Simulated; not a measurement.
# Ce2Ru4, PBE: a self-consistent calculation at fixed positions

Program: an electronic-structure code (development build), plane waves with its own PAW datasets. The cell is disordered. It was generated, and needn't be a real material.

## Input

Lengths are in Å, energies in eV and positions fractional. Keys for the starting density, mixing and convergence are left out.

```yaml
crystal:
  lattice:
    - [4.381616, -0.184586, -0.775768]
    - [-0.800261, 5.573369, 0.321678]
    - [-0.065267, 0.054324, 5.109751]
  atoms:
    - { symbol: Ce, position: [0.088822, 0.915948, 0.055462] }
    - { symbol: Ce, position: [0.81635, 0.369762, 0.784092] }
    - { symbol: Ru, position: [0.730528, 0.97349, 0.444364] }
    - { symbol: Ru, position: [0.245979, 0.750767, 0.594504] }
    - { symbol: Ru, position: [0.105242, 0.345564, 0.335786] }
    - { symbol: Ru, position: [0.523538, 0.598592, 0.11604] }
kpoints:
  mp_grid: { grid: [4, 3, 4], shift: [0.5, 0.0, 0.0] }
magnetization:
  spin_polarized: false
scf:
  occupations: { method: fermi_dirac }
  lower_state_search: "off"
hamiltonian:
  pseudopotentials: { kind: paw }
  xc: pbe
basis:
  ecutwfc: 420
```

## Result

- Free energy: -36664.3685 eV per cell, -6110.7281 eV per atom (its zero depends on the PAW datasets)
- Energy extrapolated to zero smearing: -36664.1810 eV per cell
- Valence electrons: 88
- k-points at the start of the run: 24
- Spin: not polarised

Electrons near each atom are the smooth valence density's integral over a sphere (radii in Å: Ce 1.40, Ru 1.40). The spheres may overlap, only waves up to 11 Å⁻¹ are summed, and the values aren't ionic charges.

| Atom | Electrons |
|---|---|
| Ce 1 | 9.62 |
| Ce 2 | 9.53 |
| Ru 3 | 15.21 |
| Ru 4 | 15.17 |
| Ru 5 | 15.21 |
| Ru 6 | 15.14 |

Long-wave Fourier components of the smooth valence density, as its integral over the cell times exp(-iG·r), in electrons:

| h k l | d, Å | Re | Im |
|---|---|---|---|
| 0 1 0 | 5.533 | -3.74 | 10.7 |
| 0 0 1 | 5.017 | -10.8 | -12.1 |
| 1 0 0 | 4.303 | 5.54 | -3.05 |
| 0 1 1 | 3.783 | -14.1 | 2.44 |
| 1 -1 0 | 3.741 | -3.07 | 20.1 |
| 0 1 -1 | 3.654 | -6.13 | -1.30 |
| 1 0 -1 | 3.597 | -5.26 | 0.71 |
| 1 -1 -1 | 3.293 | 0.14 | 2.37 |
| 1 1 0 | 3.133 | 11.7 | -4.87 |
| 1 0 1 | 3.012 | -6.50 | 2.59 |
| 1 1 -1 | 2.799 | 8.46 | -21.6 |
| 1 -1 1 | 2.772 | 27.2 | -28.3 |
| 0 2 0 | 2.767 | 0.82 | 10.3 |
| 1 -2 0 | 2.546 | -6.52 | -0.12 |

This state isn't known to be the ground state.
